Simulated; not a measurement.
# Zr3GeO8, r2SCAN: a self-consistent calculation at fixed positions

Program: an electronic-structure code (development build), plane waves with its own PAW datasets. The cell matches entry 1001196 of the Crystallography Open Database, at 1.050 times its volume per atom.

## Input

Lengths are in Å, energies in eV and positions fractional. Keys for the starting density, mixing and convergence are left out.

```yaml
crystal:
  lattice:
    - [0.0, 5.086992, 0.0]
    - [5.086992, 0.0, 0.0]
    - [2.543496, 2.543496, -5.311612]
  atoms:
    - { symbol: Zr, position: [0.5, 0.5, 0.0] }
    - { symbol: Zr, position: [0.75, 0.25, 0.5] }
    - { symbol: Zr, position: [0.25, 0.75, 0.5] }
    - { symbol: Ge, position: [0.0, 0.0, 0.0] }
    - { symbol: O, position: [0.5414, 0.5414, 0.318] }
    - { symbol: O, position: [0.4586, 0.8594, 0.682] }
    - { symbol: O, position: [0.1406, 0.1406, 0.318] }
    - { symbol: O, position: [0.8594, 0.4586, 0.682] }
    - { symbol: O, position: [0.3074, 0.3074, 0.8192] }
    - { symbol: O, position: [0.6926, 0.1266, 0.1808] }
    - { symbol: O, position: [0.8734, 0.8734, 0.8192] }
    - { symbol: O, position: [0.1266, 0.6926, 0.1808] }
kpoints:
  mp_grid: { grid: [4, 4, 4], shift: [0.0, 0.0, 0.5] }
magnetization:
  spin_polarized: false
scf:
  occupations: { method: gaussian, width: 0.0839 }
  lower_state_search: "off"
hamiltonian:
  pseudopotentials: { kind: paw }
  xc: r2scan
basis:
  ecutwfc: 500
```

## Result

- Free energy: -21454.8458 eV per cell, -1787.9038 eV per atom (its zero depends on the PAW datasets)
- Energy extrapolated to zero smearing: -21454.8458 eV per cell
- Valence electrons: 98
- k-points at the start of the run: 11
- Spin: not polarised

Electrons near each atom are the smooth valence density's integral over a sphere (radii in Å: Zr 1.40, Ge 1.40, O 0.95). The spheres may overlap, only waves up to 11 Å⁻¹ are summed, and the values aren't ionic charges.

| Atom | Electrons |
|---|---|
| Zr 1 | 9.95 |
| Zr 2 | 10.16 |
| Zr 3 | 10.16 |
| Ge 4 | 14.13 |
| O 5 | 5.83 |
| O 6 | 5.83 |
| O 7 | 5.83 |
| O 8 | 5.83 |
| O 9 | 5.76 |
| O 10 | 5.76 |
| O 11 | 5.76 |
| O 12 | 5.76 |

Long-wave Fourier components of the smooth valence density, as its integral over the cell times exp(-iG·r), in electrons:

| h k l | d, Å | Re | Im |
|---|---|---|---|
| 0 0 1 | 5.312 | 2.94 | 0.00 |
| 0 1 0 | 4.588 | 3.23 | 0.00 |
| 0 1 1 | 4.588 | 3.23 | 0.00 |
| 1 0 0 | 4.588 | 3.23 | 0.00 |
| 1 0 1 | 4.588 | 3.23 | 0.00 |
| 1 1 1 | 3.597 | 6.13 | 0.00 |
| 1 -1 0 | 3.597 | 6.13 | 0.00 |
| 1 1 0 | 2.978 | 26.3 | 0.68 |
| 1 1 2 | 2.978 | 26.3 | -0.68 |
| 1 -1 1 | 2.978 | 26.3 | 0.68 |
| 1 -1 -1 | 2.978 | 26.3 | -0.68 |
| 0 1 2 | 2.906 | 8.67 | 0.00 |
| 0 1 -1 | 2.906 | 8.67 | 0.00 |
| 1 0 2 | 2.906 | 8.67 | 0.00 |

This state isn't known to be the ground state.
